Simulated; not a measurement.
# Ce12Ru4, PBE: a self-consistent calculation at fixed positions

Program: an electronic-structure code (development build), plane waves with its own PAW datasets. The cell is strained, with displaced atoms. It was generated, and needn't be a real material.

## Input

Lengths are in Å, energies in eV and positions fractional. Keys for the starting density, mixing and convergence are left out.

```yaml
crystal:
  lattice:
    - [7.2608303, 0.02187506, -0.05751432]
    - [0.02979201, 9.96013034, -0.02763557]
    - [-0.05097824, -0.01798568, 6.53321125]
  atoms:
    - { symbol: Ce, position: [0.17321095, 0.06947464, 0.66549546] }
    - { symbol: Ce, position: [0.32714533, 0.93635884, 0.17392522] }
    - { symbol: Ce, position: [0.6715856, 0.42912618, 0.82756615] }
    - { symbol: Ce, position: [0.82645786, 0.56140779, 0.32679543] }
    - { symbol: Ce, position: [0.82740741, 0.93321266, 0.33945793] }
    - { symbol: Ce, position: [0.67660136, 0.06782789, 0.83789584] }
    - { symbol: Ce, position: [0.32862567, 0.56590811, 0.16898025] }
    - { symbol: Ce, position: [0.17711573, 0.43106107, 0.66322184] }
    - { symbol: Ce, position: [0.04940709, 0.25181508, 0.15165411] }
    - { symbol: Ce, position: [0.45097441, 0.75356144, 0.65240132] }
    - { symbol: Ce, position: [0.54663141, 0.24821032, 0.34849626] }
    - { symbol: Ce, position: [0.95427279, 0.75485582, 0.84857057] }
    - { symbol: Ru, position: [0.36469742, 0.25249018, 0.96884377] }
    - { symbol: Ru, position: [0.13267914, 0.7546644, 0.46449766] }
    - { symbol: Ru, position: [0.8757531, 0.24897098, 0.53789559] }
    - { symbol: Ru, position: [0.6316157, 0.74707028, 0.03054151] }
kpoints:
  mp_grid: { grid: [3, 2, 3], shift: [0.0, 0.5, 0.0] }
magnetization:
  spin_polarized: false
scf:
  occupations: { method: fermi_dirac, width: 0.0134 }
  lower_state_search: "off"
hamiltonian:
  pseudopotentials: { kind: paw }
  xc: pbe
basis:
  ecutwfc: 420
```

## Result

- Free energy: -102423.4176 eV per cell, -6401.4636 eV per atom (its zero depends on the PAW datasets)
- Energy extrapolated to zero smearing: -102423.3956 eV per cell
- Valence electrons: 208
- k-points at the start of the run: 9
- Spin: not polarised

Electrons near each atom are the smooth valence density's integral over a sphere (radii in Å: Ce 1.40, Ru 1.40). The spheres may overlap, only waves up to 11 Å⁻¹ are summed, and the values aren't ionic charges.

| Atom | Electrons |
|---|---|
| Ce 1 | 9.37 |
| Ce 2 | 9.35 |
| Ce 3 | 9.35 |
| Ce 4 | 9.34 |
| Ce 5 | 9.35 |
| Ce 6 | 9.34 |
| Ce 7 | 9.34 |
| Ce 8 | 9.36 |
| Ce 9 | 9.47 |
| Ce 10 | 9.48 |
| Ce 11 | 9.46 |
| Ce 12 | 9.44 |
| Ru 13 | 15.24 |
| Ru 14 | 15.22 |
| Ru 15 | 15.21 |
| Ru 16 | 15.19 |

Long-wave Fourier components of the smooth valence density, as its integral over the cell times exp(-iG·r), in electrons:

| h k l | d, Å | Re | Im |
|---|---|---|---|
| 0 1 0 | 9.960 | 0.59 | -1.23 |
| 1 0 0 | 7.260 | 0.46 | -1.14 |
| 0 0 1 | 6.532 | -0.53 | -0.11 |
| 1 1 0 | 5.883 | 0.39 | -0.81 |
| 1 -1 0 | 5.850 | 1.50 | 0.59 |
| 0 1 -1 | 5.476 | -8.81 | -0.45 |
| 0 1 1 | 5.449 | 6.55 | 0.42 |
| 0 2 0 | 4.980 | -42.1 | 1.81 |
| 1 0 -1 | 4.894 | -31.2 | 0.57 |
| 1 0 1 | 4.819 | -32.6 | 1.24 |
| 1 1 -1 | 4.407 | -30.7 | -0.05 |
| 1 -1 -1 | 4.379 | 31.7 | -0.65 |
| 1 -1 1 | 4.338 | 29.3 | 0.44 |
| 1 1 1 | 4.338 | -30.4 | 1.51 |

This state isn't known to be the ground state.
